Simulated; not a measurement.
# Sr4Mg8, a composed functional: a self-consistent calculation at fixed positions

Program: an electronic-structure code (development build), plane waves with its own PAW datasets. The cell matches entry 4311325 of the Crystallography Open Database, at 0.977 times its volume per atom.

## Input

Lengths are in Å, energies in eV and positions fractional. Keys for the starting density, mixing and convergence are left out.

```yaml
crystal:
  lattice:
    - [6.432658, 0.0, 0.0]
    - [-3.216329, 5.570849, 0.0]
    - [0.0, 0.0, 10.368962]
  atoms:
    - { symbol: Sr, position: [0.3333, 0.6667, 0.06071] }
    - { symbol: Sr, position: [0.6666, 0.3333, 0.56071] }
    - { symbol: Sr, position: [0.3333, 0.6667, 0.43929] }
    - { symbol: Sr, position: [0.6667, 0.3334, 0.93929] }
    - { symbol: Mg, position: [0.0, 0.0, 0.0] }
    - { symbol: Mg, position: [0.0, 0.0, 0.5] }
    - { symbol: Mg, position: [0.83317, 0.6663, 0.25] }
    - { symbol: Mg, position: [0.16687, 0.83317, 0.75] }
    - { symbol: Mg, position: [0.3337, 0.16687, 0.25] }
    - { symbol: Mg, position: [0.16683, 0.3337, 0.75] }
    - { symbol: Mg, position: [0.83313, 0.16683, 0.25] }
    - { symbol: Mg, position: [0.6663, 0.83313, 0.75] }
kpoints:
  mp_grid: { grid: [3, 3, 2], shift: [0.0, 0.0, 0.5] }
magnetization:
  spin_polarized: false
scf:
  occupations: { method: fermi_dirac }
  lower_state_search: "off"
hamiltonian:
  pseudopotentials: { kind: paw }
  xc: { exchange: r2scan, correlation: pbe }
basis:
  ecutwfc: 500
```

## Result

- Free energy: -29632.1112 eV per cell, -2469.3426 eV per atom (its zero depends on the PAW datasets)
- Energy extrapolated to zero smearing: -29632.0084 eV per cell
- Valence electrons: 120
- k-points at the start of the run: 9
- Spin: not polarised

Electrons near each atom are the smooth valence density's integral over a sphere (radii in Å: Sr 1.40, Mg 1.40). The spheres may overlap, only waves up to 11 Å⁻¹ are summed, and the values aren't ionic charges.

| Atom | Electrons |
|---|---|
| Sr 1 | 7.99 |
| Sr 2 | 7.99 |
| Sr 3 | 7.99 |
| Sr 4 | 7.99 |
| Mg 5 | 8.82 |
| Mg 6 | 8.82 |
| Mg 7 | 8.82 |
| Mg 8 | 8.82 |
| Mg 9 | 8.82 |
| Mg 10 | 8.82 |
| Mg 11 | 8.82 |
| Mg 12 | 8.82 |

Long-wave Fourier components of the smooth valence density, as its integral over the cell times exp(-iG·r), in electrons:

| h k l | d, Å | Re | Im |
|---|---|---|---|
| 0 1 0 | 5.571 | 11.3 | 0.00 |
| 1 0 0 | 5.571 | 11.3 | 0.00 |
| 1 -1 0 | 5.571 | 11.3 | 0.00 |
| 0 0 2 | 5.184 | -13.6 | 0.00 |
| 0 1 1 | 4.907 | -5.73 | 0.00 |
| 0 1 -1 | 4.907 | 5.73 | 0.00 |
| 1 0 1 | 4.907 | 5.73 | 0.00 |
| 1 0 -1 | 4.907 | -5.73 | 0.00 |
| 1 -1 1 | 4.907 | -5.73 | 0.00 |
| 1 -1 -1 | 4.907 | 5.73 | 0.00 |
| 0 1 2 | 3.795 | -0.42 | 0.00 |
| 0 1 -2 | 3.795 | -0.41 | 0.00 |
| 1 0 2 | 3.795 | -0.41 | 0.00 |
| 1 0 -2 | 3.795 | -0.41 | 0.00 |

This state isn't known to be the ground state.
